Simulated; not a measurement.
# OsY, r2SCAN: a self-consistent calculation at fixed positions

Program: an electronic-structure code (development build), plane waves with its own PAW datasets. The cell is a known structure type with other elements put in, then strained and with its atoms displaced. It was generated, and needn't be a real material.

## Input

Lengths are in Å, energies in eV and positions fractional. Keys for the starting density, mixing and convergence are left out.

```yaml
crystal:
  lattice:
    - [3.401218, -0.012346, -0.030349]
    - [-0.012346, 3.41686, -0.065211]
    - [-0.030349, -0.065211, 3.392698]
  atoms:
    - { symbol: Os, position: [0.042872, 0.015319, 0.955541] }
    - { symbol: "Y", position: [0.442467, 0.514563, 0.468177] }
kpoints:
  mp_grid: { grid: [5, 5, 5], shift: [0.5, 0.0, 0.0] }
magnetization:
  spin_polarized: false
scf:
  occupations: { method: fermi_dirac }
  lower_state_search: "off"
hamiltonian:
  pseudopotentials: { kind: paw }
  xc: r2scan
basis:
  ecutwfc: 500
```

## Result

- Free energy: -15256.9724 eV per cell, -7628.4862 eV per atom (its zero depends on the PAW datasets)
- Energy extrapolated to zero smearing: -15256.9374 eV per cell
- Valence electrons: 27
- k-points at the start of the run: 63
- Spin: not polarised

Electrons near each atom are the smooth valence density's integral over a sphere (radii in Å: Os 1.40, Y 1.40). The spheres may overlap, only waves up to 11 Å⁻¹ are summed, and the values aren't ionic charges.

| Atom | Electrons |
|---|---|
| Os 1 | 14.86 |
| Y 2 | 9.21 |

Long-wave Fourier components of the smooth valence density, as its integral over the cell times exp(-iG·r), in electrons:

| h k l | d, Å | Re | Im |
|---|---|---|---|
| 0 1 0 | 3.415 | 4.22 | -0.44 |
| 1 0 0 | 3.401 | 4.25 | -4.94 |
| 0 0 1 | 3.390 | 3.95 | 1.64 |
| 0 1 -1 | 2.454 | 10.5 | -3.78 |
| 1 0 -1 | 2.423 | 9.90 | -3.05 |
| 1 -1 0 | 2.419 | 10.5 | 0.50 |
| 1 1 0 | 2.400 | 10.2 | -1.45 |
| 1 0 1 | 2.380 | 10.1 | 2.10 |
| 0 1 1 | 2.361 | 10.4 | 1.63 |
| 1 1 -1 | 1.997 | 1.21 | -3.24 |
| 1 -1 1 | 1.983 | 2.74 | -1.17 |
| 1 -1 -1 | 1.956 | 1.73 | -2.80 |
| 1 1 1 | 1.923 | 2.33 | -1.59 |
| 0 2 0 | 1.707 | 5.35 | -1.02 |

This state isn't known to be the ground state.
